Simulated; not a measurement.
# Li3, r2SCAN: a self-consistent calculation at fixed positions

Program: an electronic-structure code (development build), plane waves with its own PAW datasets. The cell is a crystal's, with a point defect. It was generated, and needn't be a real material.

## Input

Lengths are in Å, energies in eV and positions fractional. Keys for the starting density, mixing and convergence are left out.

```yaml
crystal:
  lattice:
    - [0.036426, 3.001124, 3.159318]
    - [3.138041, -0.059043, 3.254787]
    - [3.109911, 3.068463, -0.030913]
  atoms:
    - { symbol: Li, position: [0.517057, 0.456752, 0.398399] }
    - { symbol: Li, position: [0.257722, 0.229046, 0.206748] }
    - { symbol: Li, position: [0.828421, 0.640811, 0.780921] }
kpoints:
  mp_grid: { grid: [5, 5, 5], shift: [0.0, 0.5, 0.5] }
magnetization:
  spin_polarized: false
scf:
  occupations: { method: gaussian, width: 0.0225 }
  lower_state_search: "off"
hamiltonian:
  pseudopotentials: { kind: paw }
  xc: r2scan
basis:
  ecutwfc: 500
```

## Result

- Free energy: -614.1892 eV per cell, -204.7297 eV per atom (its zero depends on the PAW datasets)
- Energy extrapolated to zero smearing: -614.1888 eV per cell
- Valence electrons: 9
- k-points at the start of the run: 63
- Spin: not polarised

Electrons near each atom are the smooth valence density's integral over a sphere (radii in Å: Li 1.40). The spheres may overlap, only waves up to 11 Å⁻¹ are summed, and the values aren't ionic charges.

| Atom | Electrons |
|---|---|
| Li 1 | 2.58 |
| Li 2 | 2.52 |
| Li 3 | 2.52 |

Long-wave Fourier components of the smooth valence density, as its integral over the cell times exp(-iG·r), in electrons:

| h k l | d, Å | Re | Im |
|---|---|---|---|
| 0 1 0 | 3.681 | -2.89 | -0.96 |
| 0 0 1 | 3.639 | -0.61 | -1.12 |
| 1 1 1 | 3.591 | -2.00 | -1.50 |
| 1 0 0 | 3.537 | -1.04 | -0.03 |
| 1 1 0 | 3.220 | -1.82 | -0.21 |
| 0 1 1 | 3.105 | -2.09 | -0.14 |
| 1 0 1 | 3.062 | -1.51 | 1.58 |
| 0 1 -1 | 2.265 | 4.02 | 0.42 |
| 1 2 1 | 2.259 | 3.37 | 3.13 |
| 1 0 -1 | 2.213 | 4.11 | -2.00 |
| 1 1 2 | 2.184 | 2.98 | 2.15 |
| 1 -1 0 | 2.177 | 3.56 | -2.28 |
| 2 1 1 | 2.176 | 4.04 | 0.72 |
| 1 2 0 | 1.959 | -0.50 | -0.12 |

This state isn't known to be the ground state.
